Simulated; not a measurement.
# Cr2Ag2Br6, a composed functional: a self-consistent calculation at fixed positions

Program: an electronic-structure code (development build), plane waves with its own PAW datasets. The cell is a known structure type with other elements put in, then strained and with its atoms displaced. It was generated, and needn't be a real material.

## Input

Lengths are in Å, energies in eV and positions fractional. Keys for the starting density, mixing and convergence are left out.

```yaml
crystal:
  lattice:
    - [3.567749, 6.150182, 0.021449]
    - [-3.565624, 6.148955, 0.024745]
    - [-3.569354, 2.073687, 6.531547]
  atoms:
    - { symbol: Cr, position: [0.354976, 0.275092, 0.06046] }
    - { symbol: Cr, position: [0.669201, 0.698509, 0.951703] }
    - { symbol: Ag, position: [0.169218, 0.685294, 0.450145] }
    - { symbol: Ag, position: [0.899305, 0.302852, 0.546986] }
    - { symbol: Br, position: [0.512083, 0.225892, 0.739542] }
    - { symbol: Br, position: [0.262976, 0.761463, 0.762511] }
    - { symbol: Br, position: [0.939175, 0.516654, 0.759996] }
    - { symbol: Br, position: [0.443808, 0.800385, 0.255008] }
    - { symbol: Br, position: [0.686292, 0.259823, 0.195259] }
    - { symbol: Br, position: [0.063442, 0.530687, 0.195865] }
kpoints:
  mp_grid: { grid: [3, 4, 3], shift: [0.5, 0.0, 0.5] }
magnetization:
  spin_polarized: false
scf:
  occupations: { method: fermi_dirac }
  lower_state_search: "off"
hamiltonian:
  pseudopotentials: { kind: paw }
  xc: { exchange: slater, correlation: lda }
basis:
  ecutwfc: 420
```

## Result

- Free energy: -37722.9822 eV per cell, -3772.2982 eV per atom (its zero depends on the PAW datasets)
- Energy extrapolated to zero smearing: -37722.6370 eV per cell
- Valence electrons: 108
- k-points at the start of the run: 19
- Spin: not polarised

Electrons near each atom are the smooth valence density's integral over a sphere (radii in Å: Cr 1.40, Ag 1.40, Br 1.40). The spheres may overlap, only waves up to 11 Å⁻¹ are summed, and the values aren't ionic charges.

| Atom | Electrons |
|---|---|
| Cr 1 | 12.90 |
| Cr 2 | 12.77 |
| Ag 3 | 17.91 |
| Ag 4 | 17.79 |
| Br 5 | 6.02 |
| Br 6 | 5.99 |
| Br 7 | 6.01 |
| Br 8 | 6.01 |
| Br 9 | 6.02 |
| Br 10 | 6.02 |

Long-wave Fourier components of the smooth valence density, as its integral over the cell times exp(-iG·r), in electrons:

| h k l | d, Å | Re | Im |
|---|---|---|---|
| 0 0 1 | 6.522 | -5.01 | -0.52 |
| 0 1 1 | 5.892 | 5.55 | -1.05 |
| 1 0 0 | 5.891 | 5.15 | -5.73 |
| 1 1 0 | 5.854 | -0.79 | -0.31 |
| 1 1 1 | 5.224 | -18.4 | 1.50 |
| 1 0 -1 | 5.213 | -20.6 | 2.35 |
| 0 1 0 | 5.208 | -25.2 | 0.40 |
| 0 1 2 | 3.842 | -39.5 | -1.00 |
| 1 0 1 | 3.839 | -37.1 | 8.80 |
| 1 1 -1 | 3.814 | -35.6 | 4.67 |
| 1 -1 -1 | 3.567 | 37.4 | -11.1 |
| 2 1 0 | 3.555 | 35.7 | -12.2 |
| 1 2 1 | 3.554 | 36.8 | -3.29 |
| 1 1 2 | 3.313 | -2.16 | -0.34 |

This state isn't known to be the ground state.
